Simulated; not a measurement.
# Ga2Ni2Ba2, PBEsol: a self-consistent calculation at fixed positions

Program: an electronic-structure code (development build), plane waves with its own PAW datasets. The cell is a known structure type with other elements put in, at an estimated volume. It was generated, and needn't be a real material.

## Input

Lengths are in Å, energies in eV and positions fractional. Keys for the starting density, mixing and convergence are left out.

```yaml
crystal:
  lattice:
    - [4.42311117, 0.0, 0.0]
    - [-2.21155609, 3.83053099, 0.0]
    - [0.0, 0.0, 8.52980632]
  atoms:
    - { symbol: Ga, position: [0.3333, 0.6667, 0.25] }
    - { symbol: Ga, position: [0.6666, 0.3333, 0.75] }
    - { symbol: Ni, position: [0.3333, 0.6667, 0.75], spin: 2, spin_axis: [0.26606, -0.65408, -0.70809] }
    - { symbol: Ni, position: [0.6666, 0.3333, 0.25], spin: 2, spin_axis: [0.0424, -0.7778, -0.62708] }
    - { symbol: Ba, position: [0.0, 0.0, 0.0] }
    - { symbol: Ba, position: [0.0, 0.0, 0.5] }
kpoints:
  mp_grid: { grid: [5, 5, 2], shift: [0.0, 0.0, 0.5] }
magnetization:
  noncollinear: true
  spin_orbit: false
scf:
  occupations: { method: fermi_dirac }
hamiltonian:
  pseudopotentials: { kind: paw }
  xc: pbesol
basis:
  ecutwfc: 420
```

## Result

- Free energy: -30822.7425 eV per cell, -5137.1237 eV per atom (its zero depends on the PAW datasets)
- Energy extrapolated to zero smearing: -30822.6716 eV per cell
- Valence electrons: 82
- k-points at the start of the run: 9
- Spin: spinor wavefunctions, with every site's spin moment under 0.01 μB

Electrons near each atom are the smooth valence density's integral over a sphere (radii in Å: Ga 1.40, Ni 1.38, Ba 1.40). The spheres may overlap, only waves up to 11 Å⁻¹ are summed, and the values aren't ionic charges.

| Atom | Electrons |
|---|---|
| Ga 1 | 12.04 |
| Ga 2 | 12.04 |
| Ni 3 | 17.46 |
| Ni 4 | 17.46 |
| Ba 5 | 7.44 |
| Ba 6 | 7.44 |

Long-wave Fourier components of the smooth valence density, as its integral over the cell times exp(-iG·r), in electrons:

| h k l | d, Å | Re | Im |
|---|---|---|---|
| 0 0 2 | 4.265 | -41.3 | 0.00 |
| 0 1 0 | 3.830 | -15.3 | 0.00 |
| 1 0 0 | 3.830 | -15.3 | -0.01 |
| 1 -1 0 | 3.830 | -15.3 | -0.01 |
| 0 1 1 | 3.494 | -8.27 | 0.00 |
| 0 1 -1 | 3.494 | 8.27 | 0.00 |
| 1 0 1 | 3.494 | 8.27 | 0.00 |
| 1 0 -1 | 3.494 | -8.27 | 0.00 |
| 1 -1 1 | 3.494 | -8.27 | 0.00 |
| 1 -1 -1 | 3.494 | 8.27 | 0.00 |
| 0 1 2 | 2.850 | 28.2 | 0.00 |
| 0 1 -2 | 2.850 | 28.2 | 0.00 |
| 1 0 2 | 2.850 | 28.2 | 0.01 |
| 1 0 -2 | 2.850 | 28.2 | 0.01 |

This state isn't known to be the ground state.
